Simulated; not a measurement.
# O2SNd2, PBEsol +U with spin-orbit coupling: a self-consistent calculation at fixed positions

Program: an electronic-structure code (development build), plane waves with its own PAW datasets. The cell is strained, with displaced atoms. It was generated, and needn't be a real material.

## Input

Lengths are in Å, energies in eV and positions fractional. Keys for the starting density, mixing and convergence are left out.

```yaml
crystal:
  lattice:
    - [3.864542, 0.010198, -0.036707]
    - [-1.92344, 3.323394, 0.030184]
    - [-0.063163, 0.023507, 6.59326]
  atoms:
    - { symbol: O, position: [0.348895, 0.687872, 0.631722] }
    - { symbol: O, position: [0.616917, 0.327561, 0.370884] }
    - { symbol: S, position: [0.027568, 0.022564, 0.000765] }
    - { symbol: Nd, position: [0.283966, 0.60766, 0.288273], spin: 3, spin_axis: [0.92515, -0.11761, 0.36091] }
    - { symbol: Nd, position: [0.631169, 0.351535, 0.700513], spin: 3, spin_axis: [0.54474, 0.03914, -0.83769] }
kpoints:
  mp_grid: { grid: [5, 5, 3], shift: [0.5, 0.0, 0.5] }
magnetization:
  noncollinear: true
  spin_orbit: true
scf:
  occupations: { method: fermi_dirac }
hamiltonian:
  pseudopotentials: { kind: paw_fr }
  xc: pbesol
  hubbard:
    projectors: all-electron-ortho-atomic
    sites: [{ species: Nd, l: f, u_eff: 3.26 }]
basis:
  ecutwfc: 420
```

## Result

- Free energy: -16500.1241 eV per cell, -3300.0248 eV per atom (its zero depends on the PAW datasets)
- Energy extrapolated to zero smearing: -16500.1241 eV per cell
- Valence electrons: 46
- k-points at the start of the run: 75
- Spin: spinor wavefunctions
- Total spin moment of the cell: about (-1.6, 0.3, -5.4) μB

Electrons near each atom are the smooth valence density's integral over a sphere (radii in Å: O 0.95, S 1.32, Nd 1.40). The spheres may overlap, only waves up to 11 Å⁻¹ are summed, and the values aren't ionic charges. The spin moments are the program's own, under a smooth weight round each atom that overlaps its neighbours', so an atom can show some of a neighbour's spin and they needn't add up to the total.

| Atom | Electrons | Spin moment (x, y, z), μB |
|---|---|---|
| O 1 | 5.76 | -0.04, 0.00, -0.11 |
| O 2 | 5.78 | -0.03, 0.01, -0.12 |
| S 3 | 5.42 | 0.00, 0.00, 0.01 |
| Nd 4 | 11.74 | -0.47, 0.46, -2.60 |
| Nd 5 | 11.79 | -1.04, -0.16, -2.44 |

Eigenvalues of the Hubbard occupation matrices (spin and orbital together):

- Nd 4 4f: 0.01 0.01 0.01 0.01 0.02 0.02 0.02 0.03 0.03 0.04 0.05 0.99 0.99 0.99
- Nd 5 4f: 0.01 0.01 0.01 0.02 0.02 0.02 0.02 0.02 0.03 0.03 0.05 0.98 0.99 0.99

Long-wave Fourier components of the smooth valence density, as its integral over the cell times exp(-iG·r), in electrons:

| h k l | d, Å | Re | Im |
|---|---|---|---|
| 0 0 1 | 6.592 | -8.86 | -0.17 |
| 1 0 0 | 3.350 | -9.98 | -3.07 |
| 1 -1 0 | 3.334 | -5.33 | -1.35 |
| 0 1 0 | 3.328 | -11.2 | -1.56 |
| 0 0 2 | 3.296 | -9.94 | -0.92 |
| 1 0 -1 | 3.002 | 14.5 | 2.39 |
| 1 -1 -1 | 2.999 | 0.42 | 0.23 |
| 0 1 1 | 2.980 | 10.7 | 1.65 |
| 1 0 1 | 2.971 | 2.62 | -2.39 |
| 0 1 -1 | 2.963 | 4.75 | -1.33 |
| 1 -1 1 | 2.951 | 11.7 | 1.58 |
| 1 -1 -2 | 2.368 | 1.97 | -0.69 |
| 1 0 -2 | 2.365 | 6.60 | 0.35 |
| 0 1 2 | 2.350 | 10.2 | -0.33 |

This state isn't known to be the ground state. An open f shell has many self-consistent states, and a run often ends in a higher one.
